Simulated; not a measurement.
# S2Pd4O8, r2SCAN: a self-consistent calculation at fixed positions

Program: an electronic-structure code (development build), plane waves with its own PAW datasets. The cell is a known structure type with other elements put in, at an estimated volume. It was generated, and needn't be a real material.

## Input

Lengths are in Å, energies in eV and positions fractional. Keys for the starting density, mixing and convergence are left out.

```yaml
crystal:
  lattice:
    - [0.0, 4.278601, 4.278601]
    - [4.278601, 0.0, 4.278601]
    - [4.278601, 4.278601, 0.0]
  atoms:
    - { symbol: S, position: [0.125, 0.125, 0.125] }
    - { symbol: S, position: [0.875, 0.875, 0.875] }
    - { symbol: Pd, position: [0.5, 0.5, 0.5] }
    - { symbol: Pd, position: [0.0, 0.5, 0.5] }
    - { symbol: Pd, position: [0.5, 0.5, 0.0] }
    - { symbol: Pd, position: [0.5, 0.0, 0.5] }
    - { symbol: O, position: [0.2607, 0.2607, 0.2607] }
    - { symbol: O, position: [0.2821, 0.7393, 0.7393] }
    - { symbol: O, position: [0.2607, 0.2607, 0.7179] }
    - { symbol: O, position: [0.7393, 0.2821, 0.7393] }
    - { symbol: O, position: [0.7179, 0.2607, 0.2607] }
    - { symbol: O, position: [0.7393, 0.7393, 0.7393] }
    - { symbol: O, position: [0.2607, 0.7179, 0.2607] }
    - { symbol: O, position: [0.7393, 0.7393, 0.2821] }
kpoints:
  mp_grid: { grid: [4, 4, 4], shift: [0.0, 0.0, 0.0] }
magnetization:
  spin_polarized: false
scf:
  occupations: { method: methfessel_paxton, width: 0.0459 }
  lower_state_search: "off"
hamiltonian:
  pseudopotentials: { kind: paw }
  xc: r2scan
basis:
  ecutwfc: 500
```

## Result

- Free energy: -34281.1471 eV per cell, -2448.6534 eV per atom (its zero depends on the PAW datasets)
- Energy extrapolated to zero smearing: -34281.1453 eV per cell
- Valence electrons: 132
- k-points at the start of the run: 8
- Spin: not polarised

Electrons near each atom are the smooth valence density's integral over a sphere (radii in Å: S 1.32, Pd 1.40, O 0.95). The spheres may overlap, only waves up to 11 Å⁻¹ are summed, and the values aren't ionic charges.

| Atom | Electrons |
|---|---|
| S 1 | 5.16 |
| S 2 | 5.16 |
| Pd 3 | 17.77 |
| Pd 4 | 17.77 |
| Pd 5 | 17.77 |
| Pd 6 | 17.77 |
| O 7 | 5.65 |
| O 8 | 5.65 |
| O 9 | 5.65 |
| O 10 | 5.65 |
| O 11 | 5.65 |
| O 12 | 5.65 |
| O 13 | 5.65 |
| O 14 | 5.65 |

Long-wave Fourier components of the smooth valence density, as its integral over the cell times exp(-iG·r), in electrons:

| h k l | d, Å | Re | Im |
|---|---|---|---|
| 0 0 1 | 4.941 | -28.3 | 0.00 |
| 0 1 0 | 4.941 | -28.3 | 0.00 |
| 1 0 0 | 4.941 | -28.3 | 0.00 |
| 1 1 1 | 4.941 | 28.3 | 0.00 |
| 0 1 -1 | 3.025 | 5.42 | 0.00 |
| 1 0 -1 | 3.025 | 5.42 | 0.00 |
| 1 1 2 | 3.025 | -5.42 | 0.00 |
| 1 -1 0 | 3.025 | 5.42 | 0.00 |
| 1 2 1 | 3.025 | -5.42 | 0.00 |
| 2 1 1 | 3.025 | -5.42 | 0.00 |
| 0 1 2 | 2.580 | -21.7 | 0.00 |
| 0 2 1 | 2.580 | -21.7 | 0.00 |
| 1 0 2 | 2.580 | -21.7 | 0.00 |
| 1 1 -1 | 2.580 | 21.7 | 0.00 |

This state isn't known to be the ground state.
